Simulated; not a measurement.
# Er4InSb4Ni2, a composed functional: a self-consistent calculation at fixed positions

Program: an electronic-structure code (development build), plane waves with its own PAW datasets. The cell is a known structure type with other elements put in, at an estimated volume. It was generated, and needn't be a real material.

## Input

Lengths are in Å, energies in eV and positions fractional. Keys for the starting density, mixing and convergence are left out.

```yaml
crystal:
  lattice:
    - [0.0, 4.446795, 0.0]
    - [8.129713, -2.223397, 0.0]
    - [2.343344, 0.0, -7.014902]
  atoms:
    - { symbol: Er, position: [0.40907, 0.81814, 0.38928] }
    - { symbol: Er, position: [0.59093, 0.18186, 0.61072] }
    - { symbol: Er, position: [0.34474, 0.68948, 0.93673] }
    - { symbol: Er, position: [0.65526, 0.31052, 0.06327] }
    - { symbol: In, position: [0.0, 0.0, 0.0] }
    - { symbol: Sb, position: [0.20178, 0.40356, 0.73411] }
    - { symbol: Sb, position: [0.79822, 0.59644, 0.26589] }
    - { symbol: Sb, position: [0.0649, 0.1298, 0.33817] }
    - { symbol: Sb, position: [0.9351, 0.8702, 0.66183] }
    - { symbol: Ni, position: [0.21761, 0.43522, 0.3593] }
    - { symbol: Ni, position: [0.78239, 0.56478, 0.6407] }
kpoints:
  mp_grid: { grid: [4, 3, 3], shift: [0.5, 0.0, 0.5] }
magnetization:
  spin_polarized: false
scf:
  occupations: { method: fermi_dirac }
  lower_state_search: "off"
hamiltonian:
  pseudopotentials: { kind: paw }
  xc: { exchange: slater, correlation: pbe }
basis:
  ecutwfc: 420
```

## Result

- Free energy: -89139.7452 eV per cell, -8103.6132 eV per atom (its zero depends on the PAW datasets)
- Energy extrapolated to zero smearing: -89138.6159 eV per cell
- Valence electrons: 197
- k-points at the start of the run: 18
- Spin: not polarised

Electrons near each atom are the smooth valence density's integral over a sphere (radii in Å: Er 1.40, In 1.40, Sb 1.40, Ni 1.38). The spheres may overlap, only waves up to 11 Å⁻¹ are summed, and the values aren't ionic charges.

| Atom | Electrons |
|---|---|
| Er 1 | 20.01 |
| Er 2 | 20.01 |
| Er 3 | 20.00 |
| Er 4 | 20.00 |
| In 5 | 11.43 |
| Sb 6 | 13.27 |
| Sb 7 | 13.27 |
| Sb 8 | 13.34 |
| Sb 9 | 13.34 |
| Ni 10 | 17.65 |
| Ni 11 | 17.65 |

Long-wave Fourier components of the smooth valence density, as its integral over the cell times exp(-iG·r), in electrons:

| h k l | d, Å | Re | Im |
|---|---|---|---|
| 0 1 0 | 7.711 | -21.8 | 0.00 |
| 0 0 1 | 7.015 | -20.6 | 0.00 |
| 0 1 1 | 6.271 | -5.25 | 0.00 |
| 0 1 -1 | 4.524 | 1.26 | 0.00 |
| 1 0 0 | 4.273 | -5.66 | 0.00 |
| 1 -1 0 | 4.273 | -5.66 | 0.00 |
| 0 2 1 | 3.948 | -5.50 | 0.00 |
| 0 2 0 | 3.855 | -10.1 | 0.00 |
| 1 0 1 | 3.800 | -12.0 | 0.00 |
| 1 -1 -1 | 3.800 | -12.0 | 0.00 |
| 0 1 2 | 3.659 | -9.72 | 0.00 |
| 1 0 -1 | 3.515 | 9.35 | 0.00 |
| 1 -1 1 | 3.515 | 9.35 | 0.00 |
| 0 0 2 | 3.507 | 2.26 | 0.00 |

This state isn't known to be the ground state.
